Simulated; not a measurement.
# OSiNC3H5, a composed functional: a self-consistent calculation at fixed positions

Program: an electronic-structure code (development build), plane waves with its own PAW datasets. The system is an isolated atom, molecule or cluster in a periodic box.

## Input

Lengths are in Å, energies in eV and positions fractional. Keys for the starting density, mixing and convergence are left out.

```yaml
crystal:
  lattice:
    - [16.818072, 0.0, 0.0]
    - [0.0, 14.388495, 0.0]
    - [0.0, 0.0, 15.854587]
  atoms:
    - { symbol: O, position: [0.659697885, 0.467629567, 0.383808528] }
    - { symbol: Si, position: [0.57078029, 0.466910203, 0.405271643] }
    - { symbol: "N", position: [0.533112368, 0.397764012, 0.496387811] }
    - { symbol: C, position: [0.475483089, 0.428444656, 0.538953713] }
    - { symbol: C, position: [0.415904584, 0.45724851, 0.584767524] }
    - { symbol: C, position: [0.375934813, 0.54921968, 0.562487227] }
    - { symbol: H, position: [0.515391873, 0.516944414, 0.36098231] }
    - { symbol: H, position: [0.39609796, 0.418544531, 0.63901769] }
    - { symbol: H, position: [0.341836354, 0.573209907, 0.615398166] }
    - { symbol: H, position: [0.340302115, 0.540811526, 0.508808629] }
    - { symbol: H, position: [0.419860718, 0.602235988, 0.549678996] }
kpoints:
  mp_grid: { grid: [1, 1, 1], shift: [0.0, 0.0, 0.0] }
magnetization:
  spin_polarized: false
scf:
  occupations: { method: fermi_dirac, width: 0.0325 }
  lower_state_search: "off"
hamiltonian:
  pseudopotentials: { kind: paw }
  xc: { exchange: { rpbe: 0.44, rpw86: 0.56 }, correlation: lyp }
basis:
  ecutwfc: 420
```

## Result

- Free energy: -2444.1132 eV per cell, -222.1921 eV per atom (its zero depends on the PAW datasets)
- Energy extrapolated to zero smearing: -2444.1132 eV per cell
- Valence electrons: 32
- k-points at the start of the run: 1
- Spin: not polarised

Electrons near each atom are the smooth valence density's integral over a sphere (radii in Å: O 0.95, Si 1.40, N 1.02, C 1.06, H 0.66). The spheres may overlap, only waves up to 11 Å⁻¹ are summed, and the values aren't ionic charges.

| Atom | Electrons |
|---|---|
| O 1 | 5.69 |
| Si 2 | 4.98 |
| N 3 | 5.25 |
| C 4 | 4.76 |
| C 5 | 4.70 |
| C 6 | 4.67 |
| H 7 | 0.78 |
| H 8 | 0.87 |
| H 9 | 0.90 |
| H 10 | 0.94 |
| H 11 | 0.90 |

Long-wave Fourier components of the smooth valence density, as its integral over the cell times exp(-iG·r), in electrons:

| h k l | d, Å | Re | Im |
|---|---|---|---|
| 1 0 0 | 16.818 | -25.1 | -0.01 |
| 0 0 1 | 15.855 | -27.2 | -0.84 |
| 0 1 0 | 14.389 | -28.8 | -5.65 |
| 1 0 1 | 11.537 | 29.3 | 0.61 |
| 1 0 -1 | 11.537 | 13.9 | 0.90 |
| 1 1 0 | 10.933 | 25.0 | 5.12 |
| 1 -1 0 | 10.933 | 19.8 | -5.43 |
| 0 1 1 | 10.655 | 23.5 | 6.11 |
| 0 1 -1 | 10.655 | 25.2 | 3.94 |
| 1 1 1 | 9.001 | -28.3 | -6.22 |
| 1 1 -1 | 9.001 | -14.5 | -4.60 |
| 1 -1 1 | 9.001 | -24.4 | 4.86 |
| 1 -1 -1 | 9.001 | -9.46 | 3.52 |
| 2 0 0 | 8.409 | 9.91 | 1.43 |

This state isn't known to be the ground state.
